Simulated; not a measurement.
# Ca2Ir2Ga4, r2SCAN +U: a self-consistent calculation at fixed positions

Program: an electronic-structure code (development build), plane waves with its own PAW datasets. The cell is a known structure type with other elements put in, then strained and with its atoms displaced. It was generated, and needn't be a real material.

## Input

Lengths are in Å, energies in eV and positions fractional. Keys for the starting density, mixing and convergence are left out.

```yaml
crystal:
  lattice:
    - [4.056351, 0.033972, 0.114276]
    - [1.984793, -5.123902, 0.025668]
    - [-0.195986, -0.042264, -7.104724]
  atoms:
    - { symbol: Ca, position: [0.46835, 0.128695, 0.266974] }
    - { symbol: Ca, position: [0.574566, 0.88743, 0.766635] }
    - { symbol: Ir, position: [0.273435, 0.449034, 0.751758] }
    - { symbol: Ir, position: [0.711314, 0.584792, 0.249675] }
    - { symbol: Ga, position: [0.162773, 0.672766, 0.435883] }
    - { symbol: Ga, position: [0.858499, 0.304249, 0.936372] }
    - { symbol: Ga, position: [0.842103, 0.326541, 0.539669] }
    - { symbol: Ga, position: [0.150398, 0.673163, 0.034068] }
kpoints:
  mp_grid: { grid: [5, 4, 3], shift: [0.5, 0.0, 0.5] }
magnetization:
  spin_polarized: false
scf:
  occupations: { method: fermi_dirac }
  lower_state_search: "off"
hamiltonian:
  pseudopotentials: { kind: paw }
  xc: r2scan
  hubbard:
    projectors: all-electron-ortho-atomic
    sites: [{ species: Ir, l: d, u_eff: 2.22 }]
basis:
  ecutwfc: 500
```

## Result

- Free energy: -42703.5470 eV per cell, -5337.9434 eV per atom (its zero depends on the PAW datasets)
- Energy extrapolated to zero smearing: -42703.4939 eV per cell
- Valence electrons: 106
- k-points at the start of the run: 31
- Spin: not polarised

Electrons near each atom are the smooth valence density's integral over a sphere (radii in Å: Ca 1.40, Ir 1.40, Ga 1.40). The spheres may overlap, only waves up to 11 Å⁻¹ are summed, and the values aren't ionic charges.

| Atom | Electrons |
|---|---|
| Ca 1 | 8.56 |
| Ca 2 | 8.52 |
| Ir 3 | 16.40 |
| Ir 4 | 16.36 |
| Ga 5 | 12.35 |
| Ga 6 | 12.20 |
| Ga 7 | 12.29 |
| Ga 8 | 12.38 |

Eigenvalues of the Hubbard occupation matrices (for one spin):

- Ir 3 5d: 0.80 0.80 0.84 0.88 0.90
- Ir 4 5d: 0.79 0.80 0.84 0.88 0.90

Long-wave Fourier components of the smooth valence density, as its integral over the cell times exp(-iG·r), in electrons:

| h k l | d, Å | Re | Im |
|---|---|---|---|
| 0 0 1 | 7.096 | 0.30 | 0.38 |
| 0 1 0 | 5.140 | -33.7 | 1.51 |
| 0 1 1 | 4.185 | 13.9 | 1.21 |
| 0 1 -1 | 4.140 | -11.6 | 1.71 |
| 1 0 0 | 3.790 | 6.09 | 0.98 |
| 1 1 0 | 3.748 | 2.58 | 2.84 |
| 0 0 2 | 3.548 | -4.36 | 8.35 |
| 1 0 -1 | 3.424 | -6.93 | -2.82 |
| 1 1 -1 | 3.381 | 6.09 | 0.36 |
| 1 0 1 | 3.268 | 9.30 | 1.37 |
| 1 1 1 | 3.252 | -6.55 | 1.56 |
| 0 1 2 | 2.936 | -2.35 | -1.69 |
| 0 1 -2 | 2.905 | -2.44 | -1.65 |
| 1 0 -2 | 2.666 | 27.1 | -2.24 |

This state isn't known to be the ground state.
